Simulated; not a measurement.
# CoMgIn4Se8, r2SCAN: a self-consistent calculation at fixed positions

Program: an electronic-structure code (development build), plane waves with its own PAW datasets. The cell is a crystal's, with a point defect. It was generated, and needn't be a real material.

## Input

Lengths are in Å, energies in eV and positions fractional. Keys for the starting density, mixing and convergence are left out.

```yaml
crystal:
  lattice:
    - [-0.002211, 5.775905, 5.818784]
    - [5.641797, 0.053603, 5.76297]
    - [5.651884, 5.730177, 0.043516]
  atoms:
    - { symbol: Co, position: [0.992426, 0.994275, 0.008067] }
    - { symbol: Mg, position: [0.271317, 0.245732, 0.234265] }
    - { symbol: In, position: [0.617165, 0.634161, 0.630099] }
    - { symbol: In, position: [0.129253, 0.587105, 0.638216] }
    - { symbol: In, position: [0.627472, 0.616441, 0.112048] }
    - { symbol: In, position: [0.615579, 0.138351, 0.61867] }
    - { symbol: Se, position: [0.403802, 0.363166, 0.382586] }
    - { symbol: Se, position: [0.403196, 0.856418, 0.881992] }
    - { symbol: Se, position: [0.371962, 0.390306, 0.858123] }
    - { symbol: Se, position: [0.84232, 0.39385, 0.877449] }
    - { symbol: Se, position: [0.849336, 0.386716, 0.37145] }
    - { symbol: Se, position: [0.836113, 0.868862, 0.869513] }
    - { symbol: Se, position: [0.379349, 0.858217, 0.377107] }
    - { symbol: Se, position: [0.872775, 0.867807, 0.397814] }
kpoints:
  mp_grid: { grid: [3, 3, 3], shift: [0.0, 0.5, 0.5] }
magnetization:
  spin_polarized: false
scf:
  occupations: { method: cold, width: 0.0235 }
  lower_state_search: "off"
hamiltonian:
  pseudopotentials: { kind: paw }
  xc: r2scan
basis:
  ecutwfc: 500
```

## Result

- Free energy: -73337.1110 eV per cell, -5238.3651 eV per atom (its zero depends on the PAW datasets)
- Energy extrapolated to zero smearing: -73337.1108 eV per cell
- Valence electrons: 207
- k-points at the start of the run: 14
- Spin: not polarised

Electrons near each atom are the smooth valence density's integral over a sphere (radii in Å: Co 1.39, Mg 1.40, In 1.40, Se 1.40). The spheres may overlap, only waves up to 11 Å⁻¹ are summed, and the values aren't ionic charges.

| Atom | Electrons |
|---|---|
| Co 1 | 15.96 |
| Mg 2 | 8.91 |
| In 3 | 11.28 |
| In 4 | 11.26 |
| In 5 | 11.44 |
| In 6 | 11.37 |
| Se 7 | 15.16 |
| Se 8 | 15.06 |
| Se 9 | 15.13 |
| Se 10 | 15.09 |
| Se 11 | 15.04 |
| Se 12 | 14.99 |
| Se 13 | 15.06 |
| Se 14 | 14.99 |

Long-wave Fourier components of the smooth valence density, as its integral over the cell times exp(-iG·r), in electrons:

| h k l | d, Å | Re | Im |
|---|---|---|---|
| 1 0 0 | 6.637 | -12.9 | 16.7 |
| 1 1 1 | 6.633 | -5.49 | -17.2 |
| 0 0 1 | 6.568 | -0.78 | 10.1 |
| 0 1 0 | 6.552 | -7.48 | 10.2 |
| 1 1 0 | 5.769 | 5.57 | 1.34 |
| 1 0 1 | 5.726 | 5.07 | -0.17 |
| 0 1 1 | 5.648 | 2.93 | -1.13 |
| 2 1 1 | 4.099 | 25.0 | 1.89 |
| 1 0 -1 | 4.040 | 21.3 | 3.52 |
| 1 2 1 | 4.031 | 22.1 | 1.88 |
| 0 1 -1 | 4.029 | 21.7 | 7.17 |
| 1 1 2 | 4.024 | 23.3 | 0.68 |
| 1 -1 0 | 4.018 | 23.0 | -0.83 |
| 2 1 0 | 3.487 | 24.5 | 20.0 |

This state isn't known to be the ground state.
